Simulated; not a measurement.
# Cs4Sn2As4, PBE: a self-consistent calculation at fixed positions

Program: an electronic-structure code (development build), plane waves with its own PAW datasets. The cell is strained, with displaced atoms. It was generated, and needn't be a real material.

## Input

Lengths are in Å, energies in eV and positions fractional. Keys for the starting density, mixing and convergence are left out.

```yaml
crystal:
  lattice:
    - [-0.045566, -0.028718, 6.913097]
    - [7.283293, -3.993229, 3.424492]
    - [7.267247, 3.876451, -3.520545]
  atoms:
    - { symbol: Cs, position: [0.332322, 0.014687, 0.700661] }
    - { symbol: Cs, position: [0.66295, 0.987959, 0.298882] }
    - { symbol: Cs, position: [0.162072, 0.69384, 0.022416] }
    - { symbol: Cs, position: [0.841185, 0.31547, 0.975572] }
    - { symbol: Sn, position: [0.233956, 0.503737, 0.490488] }
    - { symbol: Sn, position: [0.746007, 0.49096, 0.512191] }
    - { symbol: As, position: [0.289066, 0.798344, 0.401105] }
    - { symbol: As, position: [0.682933, 0.215348, 0.588576] }
    - { symbol: As, position: [0.178812, 0.414562, 0.769932] }
    - { symbol: As, position: [0.830885, 0.587066, 0.224463] }
kpoints:
  mp_grid: { grid: [4, 3, 3], shift: [0.0, 0.5, 0.5] }
magnetization:
  spin_polarized: false
scf:
  occupations: { method: fermi_dirac }
  lower_state_search: "off"
hamiltonian:
  pseudopotentials: { kind: paw }
  xc: pbe
basis:
  ecutwfc: 420
```

## Result

- Free energy: -54160.0687 eV per cell, -5416.0069 eV per atom (its zero depends on the PAW datasets)
- Energy extrapolated to zero smearing: -54160.0662 eV per cell
- Valence electrons: 124
- k-points at the start of the run: 19
- Spin: not polarised

Electrons near each atom are the smooth valence density's integral over a sphere (radii in Å: Cs 1.40, Sn 1.40, As 1.40). The spheres may overlap, only waves up to 11 Å⁻¹ are summed, and the values aren't ionic charges.

| Atom | Electrons |
|---|---|
| Cs 1 | 6.70 |
| Cs 2 | 6.69 |
| Cs 3 | 6.69 |
| Cs 4 | 6.70 |
| Sn 5 | 12.36 |
| Sn 6 | 12.27 |
| As 7 | 13.96 |
| As 8 | 14.02 |
| As 9 | 14.08 |
| As 10 | 14.09 |

Long-wave Fourier components of the smooth valence density, as its integral over the cell times exp(-iG·r), in electrons:

| h k l | d, Å | Re | Im |
|---|---|---|---|
| 0 1 1 | 7.274 | 38.4 | 0.34 |
| 0 1 0 | 6.948 | -32.6 | -0.53 |
| 0 0 1 | 6.856 | -34.1 | -0.41 |
| 1 0 -1 | 6.276 | 0.06 | 2.08 |
| 1 1 0 | 6.212 | -0.50 | 1.47 |
| 1 1 -1 | 5.207 | -2.81 | -1.09 |
| 1 0 0 | 5.163 | 4.64 | -1.21 |
| 1 -1 -1 | 4.252 | 27.0 | 0.59 |
| 1 2 0 | 4.235 | 25.9 | -0.36 |
| 1 0 -2 | 4.233 | -26.5 | 0.33 |
| 1 1 1 | 4.170 | -22.1 | -1.62 |
| 0 2 1 | 4.154 | -24.8 | -1.52 |
| 0 1 2 | 4.095 | -24.7 | 0.35 |
| 1 -1 -2 | 3.995 | -1.19 | -0.62 |

This state isn't known to be the ground state.
